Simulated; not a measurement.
# In2Se4Tl2, a composed functional: a self-consistent calculation at fixed positions

Program: an electronic-structure code (development build), plane waves with its own PAW datasets. The cell is a known structure type with other elements put in, at an estimated volume, with no exact symmetry. It was generated, and needn't be a real material.

## Input

Lengths are in Å, energies in eV and positions fractional. Keys for the starting density, mixing and convergence are left out.

```yaml
crystal:
  lattice:
    - [-4.10177494, 4.08413474, 3.38482117]
    - [4.15020779, -4.03505921, 3.38406219]
    - [4.0434933, 3.97677656, -3.32690348]
  atoms:
    - { symbol: In, position: [0.758014, 0.228777, 0.423162] }
    - { symbol: In, position: [0.304949, 0.801946, 0.511668] }
    - { symbol: Se, position: [0.704419, 0.178957, 0.793129] }
    - { symbol: Se, position: [0.213265, 0.287805, 0.501866] }
    - { symbol: Se, position: [0.258263, 0.791381, 0.149578] }
    - { symbol: Se, position: [0.7887, 0.651589, 0.490436] }
    - { symbol: Tl, position: [0.251681, 0.263177, 0.050556] }
    - { symbol: Tl, position: [0.728185, 0.728315, 0.974149] }
kpoints:
  mp_grid: { grid: [4, 4, 3], shift: [0.0, 0.0, 0.0] }
magnetization:
  spin_polarized: false
scf:
  occupations: { method: methfessel_paxton, width: 0.0349 }
  lower_state_search: "off"
hamiltonian:
  pseudopotentials: { kind: paw }
  xc: { exchange: slater, correlation: pbe }
basis:
  ecutwfc: 420
```

## Result

- Free energy: -54286.1058 eV per cell, -6785.7632 eV per atom (its zero depends on the PAW datasets)
- Energy extrapolated to zero smearing: -54286.1058 eV per cell
- Valence electrons: 116
- k-points at the start of the run: 26
- Spin: not polarised

Electrons near each atom are the smooth valence density's integral over a sphere (radii in Å: In 1.40, Se 1.40, Tl 1.40). The spheres may overlap, only waves up to 11 Å⁻¹ are summed, and the values aren't ionic charges.

| Atom | Electrons |
|---|---|
| In 1 | 11.39 |
| In 2 | 11.64 |
| Se 3 | 15.03 |
| Se 4 | 14.76 |
| Se 5 | 15.04 |
| Se 6 | 14.79 |
| Tl 7 | 11.16 |
| Tl 8 | 11.14 |

Long-wave Fourier components of the smooth valence density, as the integral over the cell of the density times exp(-iG·r), in electrons:

| h k l | d, Å | Re | Im |
|---|---|---|---|
| 1 -1 0 | 5.787 | -6.16 | -2.09 |
| 0 0 1 | 5.704 | -16.0 | -4.27 |
| 0 1 0 | 5.255 | 0.76 | -1.83 |
| 1 0 0 | 5.221 | -2.62 | -0.09 |
| 1 0 -1 | 5.181 | 15.9 | 0.33 |
| 0 1 -1 | 5.146 | -5.14 | 3.38 |
| 1 -1 -1 | 4.096 | 8.14 | 2.07 |
| 1 -1 1 | 4.030 | 0.44 | 1.63 |
| 1 1 -1 | 3.384 | 12.5 | 9.56 |
| 1 -2 0 | 3.237 | -37.4 | 8.46 |
| 0 1 1 | 3.225 | 19.0 | 7.71 |
| 2 -1 -1 | 3.220 | -32.6 | 3.81 |
| 2 -1 0 | 3.213 | 17.6 | -3.99 |
| 1 0 1 | 3.201 | -23.3 | -6.39 |

This state isn't known to be the ground state.
